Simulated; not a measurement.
# RhLa2In8, PBE: a self-consistent calculation at fixed positions

Program: an electronic-structure code (development build), plane waves with its own PAW datasets. The cell is strained, with displaced atoms. It was generated, and needn't be a real material.

## Input

Lengths are in Å, energies in eV and positions fractional. Keys for the starting density, mixing and convergence are left out.

```yaml
crystal:
  lattice:
    - [4.759821, -0.038554, -0.011757]
    - [-0.038554, 4.725705, 0.011994]
    - [-0.030893, 0.031515, 12.410086]
  atoms:
    - { symbol: Rh, position: [0.980124, 0.997432, 0.003224] }
    - { symbol: La, position: [0.996095, 0.004658, 0.304794] }
    - { symbol: La, position: [0.991476, 0.980315, 0.695861] }
    - { symbol: In, position: [0.474188, 0.984839, 0.497568] }
    - { symbol: In, position: [0.936958, 0.493541, 0.50513] }
    - { symbol: In, position: [0.522332, 0.025386, 0.113969] }
    - { symbol: In, position: [0.987143, 0.520647, 0.118377] }
    - { symbol: In, position: [0.488371, 0.993561, 0.883331] }
    - { symbol: In, position: [0.006548, 0.505498, 0.885983] }
    - { symbol: In, position: [0.496853, 0.514265, 0.298229] }
    - { symbol: In, position: [0.52244, 0.45436, 0.694739] }
kpoints:
  mp_grid: { grid: [4, 4, 2], shift: [0.0, 0.5, 0.5] }
magnetization:
  spin_polarized: false
scf:
  occupations: { method: fermi_dirac, width: 0.0623 }
hamiltonian:
  pseudopotentials: { kind: paw }
  xc: pbe
basis:
  ecutwfc: 420
```

## Result

- Free energy: -63690.7431 eV per cell, -5790.0676 eV per atom (its zero depends on the PAW datasets)
- Energy extrapolated to zero smearing: -63690.7149 eV per cell
- Valence electrons: 143
- k-points at the start of the run: 16
- Spin: not polarised

Electrons near each atom are the smooth valence density's integral over a sphere (radii in Å: Rh 1.40, La 1.40, In 1.40). The spheres may overlap, only waves up to 11 Å⁻¹ are summed, and the values aren't ionic charges.

| Atom | Electrons |
|---|---|
| Rh 1 | 16.31 |
| La 2 | 8.26 |
| La 3 | 8.27 |
| In 4 | 11.43 |
| In 5 | 11.45 |
| In 6 | 11.54 |
| In 7 | 11.53 |
| In 8 | 11.50 |
| In 9 | 11.50 |
| In 10 | 11.45 |
| In 11 | 11.47 |

Long-wave Fourier components of the smooth valence density, as its integral over the cell times exp(-iG·r), in electrons:

| h k l | d, Å | Re | Im |
|---|---|---|---|
| 0 0 1 | 12.410 | 14.0 | -0.38 |
| 0 0 2 | 6.205 | 11.9 | -1.75 |
| 1 0 0 | 4.759 | 7.29 | 6.90 |
| 0 1 0 | 4.725 | 8.12 | -0.05 |
| 1 0 -1 | 4.451 | 15.7 | -0.32 |
| 1 0 1 | 4.436 | 16.5 | -0.24 |
| 0 1 1 | 4.423 | 17.4 | 0.52 |
| 0 1 -1 | 4.409 | 13.6 | 0.43 |
| 0 0 3 | 4.137 | -1.22 | 0.82 |
| 1 0 -2 | 3.785 | 13.1 | 3.39 |
| 0 1 2 | 3.768 | 15.7 | 2.50 |
| 1 0 2 | 3.768 | 21.8 | 1.69 |
| 0 1 -2 | 3.750 | 20.7 | 0.62 |
| 1 -1 0 | 3.381 | -12.2 | -6.90 |

This state isn't known to be the ground state.
